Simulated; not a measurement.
# FeSc3C4, PBE: a self-consistent calculation at fixed positions

Program: an electronic-structure code (development build), plane waves with its own PAW datasets. The cell is strained, with displaced atoms. It was generated, and needn't be a real material.

## Input

Lengths are in Å, energies in eV and positions fractional. Keys for the starting density, mixing and convergence are left out.

```yaml
crystal:
  lattice:
    - [0.053859, 4.305979, -0.08905]
    - [3.242321, 0.041409, 0.026417]
    - [1.600666, 2.296604, -6.130232]
  atoms:
    - { symbol: Fe, position: [0.010916, 0.496892, 0.006999] }
    - { symbol: Sc, position: [0.505208, 0.960824, 0.999247] }
    - { symbol: Sc, position: [0.826737, 0.822779, 0.386313] }
    - { symbol: Sc, position: [0.191126, 0.157501, 0.62565] }
    - { symbol: C, position: [0.46408, 0.652552, 0.75996] }
    - { symbol: C, position: [0.780876, 0.606569, 0.760058] }
    - { symbol: C, position: [0.548981, 0.390404, 0.24905] }
    - { symbol: C, position: [0.198047, 0.37619, 0.255205] }
kpoints:
  mp_grid: { grid: [5, 6, 3], shift: [0.5, 0.5, 0.0] }
magnetization:
  spin_polarized: false
scf:
  occupations: { method: fermi_dirac }
  lower_state_search: "off"
hamiltonian:
  pseudopotentials: { kind: paw }
  xc: pbe
basis:
  ecutwfc: 420
```

## Result

- Free energy: -11894.4166 eV per cell, -1486.8021 eV per atom (its zero depends on the PAW datasets)
- Energy extrapolated to zero smearing: -11894.3620 eV per cell
- Valence electrons: 65
- k-points at the start of the run: 45
- Spin: not polarised

Electrons near each atom are the smooth valence density's integral over a sphere (radii in Å: Fe 1.40, Sc 1.40, C 1.06). The spheres may overlap, only waves up to 11 Å⁻¹ are summed, and the values aren't ionic charges.

| Atom | Electrons |
|---|---|
| Fe 1 | 16.38 |
| Sc 2 | 10.30 |
| Sc 3 | 10.03 |
| Sc 4 | 9.97 |
| C 5 | 4.34 |
| C 6 | 4.31 |
| C 7 | 4.06 |
| C 8 | 4.13 |

Long-wave Fourier components of the smooth valence density, as its integral over the cell times exp(-iG·r), in electrons:

| h k l | d, Å | Re | Im |
|---|---|---|---|
| 0 0 1 | 6.094 | 10.7 | -0.11 |
| 1 0 1 | 4.110 | 5.91 | -1.96 |
| 1 0 0 | 4.006 | 7.61 | -0.66 |
| 0 1 0 | 3.145 | -5.80 | 2.13 |
| 0 1 1 | 3.119 | -9.31 | 2.62 |
| 0 0 2 | 3.047 | 9.29 | -0.26 |
| 1 0 2 | 3.017 | -3.05 | -0.60 |
| 1 0 -1 | 2.895 | -3.41 | 0.70 |
| 1 1 1 | 2.621 | -0.47 | -0.91 |
| 1 -1 0 | 2.557 | -1.19 | 1.36 |
| 0 1 -1 | 2.555 | -9.91 | -0.36 |
| 0 1 2 | 2.513 | -8.65 | 1.58 |
| 1 1 2 | 2.418 | -23.4 | 1.63 |
| 1 1 0 | 2.398 | -20.9 | -1.63 |

This state isn't known to be the ground state.
